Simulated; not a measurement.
# Ga3Nb, a composed functional: a self-consistent calculation at fixed positions

Program: an electronic-structure code (development build), plane waves with its own PAW datasets. The cell is a known structure type with other elements put in, then strained and with its atoms displaced. It was generated, and needn't be a real material.

## Input

Lengths are in Å, energies in eV and positions fractional. Keys for the starting density, mixing and convergence are left out.

```yaml
crystal:
  lattice:
    - [3.971761, -0.09416, -0.005876]
    - [-0.09416, 4.097932, 0.030859]
    - [-0.005876, 0.030859, 3.867975]
  atoms:
    - { symbol: Ga, position: [0.022996, 0.502823, 0.501688] }
    - { symbol: Ga, position: [0.467105, 0.044055, 0.457604] }
    - { symbol: Ga, position: [0.470969, 0.514055, 0.979812] }
    - { symbol: Nb, position: [0.953739, 0.967134, 0.968199] }
kpoints:
  mp_grid: { grid: [3, 3, 3], shift: [0, 0, 0] }
magnetization:
  spin_polarized: false
scf:
  occupations: { method: fermi_dirac, width: 0.0193 }
hamiltonian:
  pseudopotentials: { kind: paw }
  xc:
    exchange: pbe
    correlation: pbe
    exx: { coeff: 0.242, omega: 0.322 }
basis:
  ecutwfc: 420
```

## Result

The hybrid ran on the mesh above. Its free energy and density were then corrected to a 5×5×5 mesh, by adding the change that a PBE run showed between the two meshes.

- Free energy: -15904.8129 eV per cell, -3976.2032 eV per atom (its zero depends on the PAW datasets)
- Valence electrons: 52
- k-points at the start of the run: 14
- Spin: not polarised

Electrons near each atom are the smooth valence density's integral over a sphere (radii in Å: Ga 1.40, Nb 1.40). The spheres may overlap, only waves up to 11 Å⁻¹ are summed, and the values aren't ionic charges.

| Atom | Electrons |
|---|---|
| Ga 1 | 12.28 |
| Ga 2 | 12.27 |
| Ga 3 | 12.26 |
| Nb 4 | 11.38 |

Long-wave Fourier components of the smooth valence density, as its integral over the cell times exp(-iG·r), in electrons:

| h k l | d, Å | Re | Im |
|---|---|---|---|
| 0 1 0 | 4.094 | -2.09 | 0.15 |
| 1 0 0 | 3.969 | -1.69 | -2.95 |
| 0 0 1 | 3.868 | -1.56 | 0.43 |
| 1 -1 0 | 2.918 | -1.63 | -0.11 |
| 0 1 1 | 2.833 | -3.03 | 2.04 |
| 0 1 -1 | 2.790 | -1.09 | 6.39 |
| 1 1 0 | 2.785 | -3.26 | 5.81 |
| 1 0 -1 | 2.773 | -2.49 | 0.71 |
| 1 0 1 | 2.766 | -3.73 | 5.58 |
| 1 -1 -1 | 2.344 | 27.9 | 1.33 |
| 1 -1 1 | 2.315 | 25.0 | 8.51 |
| 1 1 1 | 2.270 | 25.9 | 4.74 |
| 1 1 -1 | 2.251 | 26.5 | -2.59 |
| 0 2 0 | 2.047 | 23.4 | -3.75 |

This state isn't known to be the ground state.
